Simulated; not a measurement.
# Sn4Er4Ni3Fe, PBE +U: a self-consistent calculation at fixed positions

Program: an electronic-structure code (development build), plane waves with its own PAW datasets. The cell is a crystal's, with a point defect. It was generated, and needn't be a real material.

## Input

Lengths are in Å, energies in eV and positions fractional. Keys for the starting density, mixing and convergence are left out.

```yaml
crystal:
  lattice:
    - [6.994798, 0.02937, -0.049971]
    - [0.018524, 4.477595, -0.037206]
    - [-0.054276, -0.064073, 7.69672]
  atoms:
    - { symbol: Sn, position: [0.284015, 0.241843, 0.453682] }
    - { symbol: Sn, position: [0.236423, 0.741384, 0.908756] }
    - { symbol: Sn, position: [0.83026, 0.304507, 0.137181] }
    - { symbol: Sn, position: [0.683097, 0.787635, 0.56807] }
    - { symbol: Er, position: [0.036307, 0.242506, 0.705145] }
    - { symbol: Er, position: [0.493195, 0.780252, 0.177609] }
    - { symbol: Er, position: [0.524263, 0.207847, 0.826856] }
    - { symbol: Er, position: [0.999258, 0.75513, 0.281507] }
    - { symbol: Ni, position: [0.174004, 0.221725, 0.093217] }
    - { symbol: Ni, position: [0.301448, 0.810912, 0.59886] }
    - { symbol: Fe, position: [0.640633, 0.197537, 0.372157] }
    - { symbol: Ni, position: [0.785493, 0.684929, 0.909119] }
kpoints:
  mp_grid: { grid: [3, 4, 3], shift: [0.0, 0.0, 0.0] }
magnetization:
  spin_polarized: false
scf:
  occupations: { method: gaussian, width: 0.025 }
hamiltonian:
  pseudopotentials: { kind: paw }
  xc: pbe
  hubbard:
    projectors: all-electron-ortho-atomic
    sites: [{ species: Fe, l: d, u: 7.72, j: 0.91 }]
basis:
  ecutwfc: 420
```

## Result

- Free energy: -94434.7948 eV per cell, -7869.5662 eV per atom (its zero depends on the PAW datasets)
- Energy extrapolated to zero smearing: -94434.7676 eV per cell
- Valence electrons: 214
- k-points at the start of the run: 19
- Spin: not polarised

Electrons near each atom are the smooth valence density's integral over a sphere (radii in Å: Sn 1.40, Er 1.40, Ni 1.38, Fe 1.40). The spheres may overlap, only waves up to 11 Å⁻¹ are summed, and the values aren't ionic charges.

| Atom | Electrons |
|---|---|
| Sn 1 | 12.63 |
| Sn 2 | 12.58 |
| Sn 3 | 12.75 |
| Sn 4 | 12.45 |
| Er 5 | 20.14 |
| Er 6 | 20.17 |
| Er 7 | 20.10 |
| Er 8 | 20.19 |
| Ni 9 | 17.68 |
| Ni 10 | 17.92 |
| Fe 11 | 15.93 |
| Ni 12 | 17.52 |

Eigenvalues of the Hubbard occupation matrices (for one spin):

- Fe 11 3d: 0.14 0.60 0.89 0.91 0.95

Long-wave Fourier components of the smooth valence density, as its integral over the cell times exp(-iG·r), in electrons:

| h k l | d, Å | Re | Im |
|---|---|---|---|
| 0 0 1 | 7.695 | 8.26 | -2.92 |
| 1 0 0 | 6.994 | -4.22 | -7.67 |
| 1 0 -1 | 5.213 | -2.40 | 10.6 |
| 1 0 1 | 5.140 | 12.6 | 2.47 |
| 0 1 0 | 4.477 | 15.2 | 1.31 |
| 0 1 -1 | 3.898 | -22.1 | 0.60 |
| 0 0 2 | 3.848 | -15.6 | -6.28 |
| 0 1 1 | 3.842 | -2.94 | 0.30 |
| 1 1 0 | 3.785 | -18.4 | -16.6 |
| 1 -1 0 | 3.757 | -8.20 | -4.83 |
| 2 0 0 | 3.497 | -3.05 | -16.2 |
| 1 1 -1 | 3.426 | -15.2 | -7.88 |
| 1 0 -2 | 3.391 | 13.8 | 2.24 |
| 1 -1 1 | 3.384 | 6.12 | -0.97 |

This state isn't known to be the ground state.
